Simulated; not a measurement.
# TeSnP2O8, PBE: a self-consistent calculation at fixed positions

Program: an electronic-structure code (development build), plane waves with its own PAW datasets. The cell is a known structure type with other elements put in, at an estimated volume. It was generated, and needn't be a real material.

## Input

Lengths are in Å, energies in eV and positions fractional. Keys for the starting density, mixing and convergence are left out.

```yaml
crystal:
  lattice:
    - [4.094492, 2.614812, 0.0]
    - [4.094492, -2.614812, 0.0]
    - [0.625808, 0.0, -7.844836]
  atoms:
    - { symbol: Te, position: [0.0, 0.0, 0.0] }
    - { symbol: Sn, position: [0.0, 0.0, 0.5] }
    - { symbol: P, position: [0.62946, 0.62946, 0.70768] }
    - { symbol: P, position: [0.37054, 0.37054, 0.29232] }
    - { symbol: O, position: [0.761, 0.281, 0.6888] }
    - { symbol: O, position: [0.719, 0.239, 0.3112] }
    - { symbol: O, position: [0.239, 0.719, 0.3112] }
    - { symbol: O, position: [0.281, 0.761, 0.6888] }
    - { symbol: O, position: [0.7602, 0.7602, 0.5592] }
    - { symbol: O, position: [0.2398, 0.2398, 0.4408] }
    - { symbol: O, position: [0.6872, 0.6872, 0.8838] }
    - { symbol: O, position: [0.3128, 0.3128, 0.1162] }
kpoints:
  mp_grid: { grid: [4, 4, 3], shift: [0.0, 0.0, 0.0] }
magnetization:
  spin_polarized: false
scf:
  occupations: { method: fermi_dirac }
  lower_state_search: "off"
hamiltonian:
  pseudopotentials: { kind: paw }
  xc: pbe
basis:
  ecutwfc: 420
```

## Result

- Free energy: -19053.4942 eV per cell, -1587.7912 eV per atom (its zero depends on the PAW datasets)
- Energy extrapolated to zero smearing: -19053.3829 eV per cell
- Valence electrons: 88
- k-points at the start of the run: 17
- Spin: not polarised

Electrons near each atom are the smooth valence density's integral over a sphere (radii in Å: Te 1.40, Sn 1.40, P 1.39, O 0.95). The spheres may overlap, only waves up to 11 Å⁻¹ are summed, and the values aren't ionic charges.

| Atom | Electrons |
|---|---|
| Te 1 | 13.51 |
| Sn 2 | 12.87 |
| P 3 | 9.92 |
| P 4 | 9.92 |
| O 5 | 5.92 |
| O 6 | 5.92 |
| O 7 | 5.92 |
| O 8 | 5.92 |
| O 9 | 5.98 |
| O 10 | 5.98 |
| O 11 | 5.83 |
| O 12 | 5.83 |

Long-wave Fourier components of the smooth valence density, as its integral over the cell times exp(-iG·r), in electrons:

| h k l | d, Å | Re | Im |
|---|---|---|---|
| 0 0 1 | 7.845 | -11.0 | 0.00 |
| 0 1 0 | 4.404 | 13.5 | 0.00 |
| 1 0 0 | 4.404 | 13.5 | 0.00 |
| 1 1 0 | 4.082 | 23.1 | 0.00 |
| 0 0 2 | 3.922 | 10.7 | 0.00 |
| 0 1 1 | 3.912 | -14.2 | 0.00 |
| 1 0 1 | 3.912 | -14.2 | 0.00 |
| 0 1 -1 | 3.772 | 12.4 | 0.00 |
| 1 0 -1 | 3.772 | 12.4 | 0.00 |
| 1 1 1 | 3.745 | 11.8 | 0.00 |
| 1 1 -1 | 3.508 | -14.5 | 0.00 |
| 0 1 2 | 2.993 | 19.0 | 0.00 |
| 1 0 2 | 2.993 | 19.0 | 0.00 |
| 1 1 2 | 2.948 | 0.17 | 0.00 |

This state isn't known to be the ground state.
